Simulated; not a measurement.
# In8O16Cd4, r2SCAN: a self-consistent calculation at fixed positions

Program: an electronic-structure code (development build), plane waves with its own PAW datasets. The cell is a slab in vacuum. It was generated, and needn't be a real material.

## Input

Lengths are in Å, energies in eV and positions fractional. Keys for the starting density, mixing and convergence are left out.

```yaml
crystal:
  lattice:
    - [6.255523, 0.0, 0.0]
    - [-0.654152, 9.191982, 0.0]
    - [0.0, 0.0, 18.145901]
  atoms:
    - { symbol: In, position: [0.356437, 0.753055, 0.04399] }
    - { symbol: In, position: [0.890543, 0.235384, 0.232] }
    - { symbol: In, position: [0.868828, 0.741372, 0.044959] }
    - { symbol: In, position: [0.34963, 0.241921, 0.23633] }
    - { symbol: In, position: [0.584467, 0.974456, 0.142805] }
    - { symbol: In, position: [0.120038, 0.464586, 0.332669] }
    - { symbol: In, position: [0.114023, 0.493619, 0.142145] }
    - { symbol: In, position: [0.631612, 0.992721, 0.331386] }
    - { symbol: O, position: [0.859862, 0.978358, 0.042382] }
    - { symbol: O, position: [0.346581, 0.482719, 0.232483] }
    - { symbol: O, position: [0.355378, 0.494808, 0.051374] }
    - { symbol: O, position: [0.850061, 0.993022, 0.228749] }
    - { symbol: O, position: [0.112334, 0.251149, 0.146816] }
    - { symbol: O, position: [0.605536, 0.735744, 0.328907] }
    - { symbol: O, position: [0.632573, 0.21614, 0.146] }
    - { symbol: O, position: [0.123265, 0.73563, 0.333418] }
    - { symbol: O, position: [0.384101, 0.992117, 0.048614] }
    - { symbol: O, position: [0.901388, 0.492391, 0.232391] }
    - { symbol: O, position: [0.876183, 0.513543, 0.047538] }
    - { symbol: O, position: [0.386655, 0.007592, 0.232957] }
    - { symbol: O, position: [0.628451, 0.757294, 0.125989] }
    - { symbol: O, position: [0.152738, 0.2387, 0.317848] }
    - { symbol: O, position: [0.132345, 0.727692, 0.138422] }
    - { symbol: O, position: [0.652717, 0.211537, 0.31863] }
    - { symbol: Cd, position: [0.119408, 0.120002, 0.048682] }
    - { symbol: Cd, position: [0.632887, 0.629889, 0.233729] }
    - { symbol: Cd, position: [0.595376, 0.352596, 0.034303] }
    - { symbol: Cd, position: [0.131586, 0.862087, 0.227477] }
kpoints:
  mp_grid: { grid: [3, 2, 1], shift: [0.5, 0.5, 0.0] }
magnetization:
  spin_polarized: false
scf:
  occupations: { method: gaussian, width: 0.094 }
  lower_state_search: "off"
hamiltonian:
  pseudopotentials: { kind: paw }
  xc: r2scan
basis:
  ecutwfc: 500
```

## Result

- Free energy: -87050.8475 eV per cell, -3108.9588 eV per atom (its zero depends on the PAW datasets)
- Energy extrapolated to zero smearing: -87050.8209 eV per cell
- Valence electrons: 280
- k-points at the start of the run: 3
- Spin: not polarised

Electrons near each atom are the smooth valence density's integral over a sphere (radii in Å: In 1.40, O 0.95, Cd 1.40). The spheres may overlap, only waves up to 11 Å⁻¹ are summed, and the values aren't ionic charges.

| Atom | Electrons |
|---|---|
| In 1 | 11.36 |
| In 2 | 11.60 |
| In 3 | 11.47 |
| In 4 | 11.70 |
| In 5 | 11.64 |
| In 6 | 11.24 |
| In 7 | 11.55 |
| In 8 | 11.31 |
| O 9 | 5.59 |
| O 10 | 5.67 |
| O 11 | 5.56 |
| O 12 | 5.65 |
| O 13 | 5.72 |
| O 14 | 5.46 |
| O 15 | 5.59 |
| O 16 | 5.34 |
| O 17 | 5.62 |
| O 18 | 5.66 |
| O 19 | 5.58 |
| O 20 | 5.75 |
| O 21 | 5.71 |
| O 22 | 5.70 |
| O 23 | 5.70 |
| O 24 | 5.62 |
| Cd 25 | 18.85 |
| Cd 26 | 18.86 |
| Cd 27 | 18.59 |
| Cd 28 | 18.97 |

Long-wave Fourier components of the smooth valence density, as its integral over the cell times exp(-iG·r), in electrons:

| h k l | d, Å | Re | Im |
|---|---|---|---|
| 0 0 1 | 18.146 | 103 | -194 |
| 0 1 0 | 9.192 | 4.55 | 0.35 |
| 0 0 2 | 9.073 | -46.3 | -71.0 |
| 0 1 1 | 8.200 | 3.99 | -3.84 |
| 0 1 -1 | 8.200 | 0.69 | 3.47 |
| 0 1 2 | 6.457 | 2.43 | -5.72 |
| 0 1 -2 | 6.457 | -4.26 | 1.14 |
| 1 0 0 | 6.240 | 0.89 | -5.96 |
| 0 0 3 | 6.049 | 32.0 | -0.03 |
| 1 0 1 | 5.901 | -6.18 | -5.77 |
| 1 0 -1 | 5.901 | 3.84 | -0.14 |
| 1 -1 0 | 5.342 | 1.37 | 2.55 |
| 1 0 2 | 5.141 | -9.12 | -0.46 |
| 1 0 -2 | 5.141 | 0.80 | 3.78 |

This state isn't known to be the ground state.
